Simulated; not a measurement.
# Cu2O4Rb2, r2SCAN +U: a self-consistent calculation at fixed positions

Program: an electronic-structure code (development build), plane waves with its own PAW datasets. The cell matches entry 1527506 of the Crystallography Open Database, at 0.995 times its volume per atom.

## Input

Lengths are in Å, energies in eV and positions fractional. Keys for the starting density, mixing and convergence are left out.

```yaml
crystal:
  lattice:
    - [2.38603311, 6.00002469, 0.0]
    - [2.38603311, -6.00002469, 0.0]
    - [0.0, 0.0, -5.42098737]
  atoms:
    - { symbol: Cu, position: [0.0, 0.0, 0.75] }
    - { symbol: Cu, position: [0.0, 0.0, 0.25] }
    - { symbol: O, position: [0.104, 0.896, 0.0] }
    - { symbol: O, position: [0.896, 0.104, 0.5] }
    - { symbol: O, position: [0.896, 0.104, 0.0] }
    - { symbol: O, position: [0.104, 0.896, 0.5] }
    - { symbol: Rb, position: [0.308, 0.692, 0.75] }
    - { symbol: Rb, position: [0.692, 0.308, 0.25] }
kpoints:
  mp_grid: { grid: [4, 4, 4], shift: [0.0, 0.0, 0.5] }
magnetization:
  spin_polarized: true
scf:
  occupations: { method: fermi_dirac }
hamiltonian:
  pseudopotentials: { kind: paw }
  xc: r2scan
  hubbard:
    projectors: all-electron-ortho-atomic
    sites: [{ species: Cu, l: d, u_eff: 2.13 }]
basis:
  ecutwfc: 500
```

## Result

- Free energy: -22090.2667 eV per cell, -2761.2833 eV per atom (its zero depends on the PAW datasets)
- Energy extrapolated to zero smearing: -22090.2664 eV per cell
- Valence electrons: 80
- k-points at the start of the run: 14
- Spin: collinear, with every site's spin moment under 0.01 μB

Electrons near each atom are the smooth valence density's integral over a sphere (radii in Å: Cu 1.40, O 0.95, Rb 1.40). The spheres may overlap, only waves up to 11 Å⁻¹ are summed, and the values aren't ionic charges.

| Atom | Electrons |
|---|---|
| Cu 1 | 19.81 |
| Cu 2 | 19.81 |
| O 3 | 5.64 |
| O 4 | 5.64 |
| O 5 | 5.64 |
| O 6 | 5.64 |
| Rb 7 | 7.51 |
| Rb 8 | 7.51 |

Long-wave Fourier components of the smooth valence density, as its integral over the cell times exp(-iG·r), in electrons:

| h k l | d, Å | Re | Im |
|---|---|---|---|
| 1 -1 0 | 6.000 | 30.2 | 0.00 |
| 0 1 0 | 4.434 | 45.6 | 0.00 |
| 1 0 0 | 4.434 | 45.6 | 0.00 |
| 1 -1 1 | 4.022 | -7.55 | 0.00 |
| 1 -1 -1 | 4.022 | 7.55 | 0.00 |
| 0 1 1 | 3.432 | -9.17 | 0.00 |
| 0 1 -1 | 3.432 | 9.17 | 0.00 |
| 1 0 1 | 3.432 | 9.17 | 0.00 |
| 1 0 -1 | 3.432 | -9.17 | 0.00 |
| 1 -2 0 | 3.066 | 29.7 | 0.00 |
| 2 -1 0 | 3.066 | 29.7 | 0.00 |
| 2 -2 0 | 3.000 | 13.9 | 0.00 |
| 0 0 2 | 2.711 | -17.8 | 0.00 |
| 1 -2 1 | 2.668 | -3.28 | 0.00 |

This state isn't known to be the ground state.
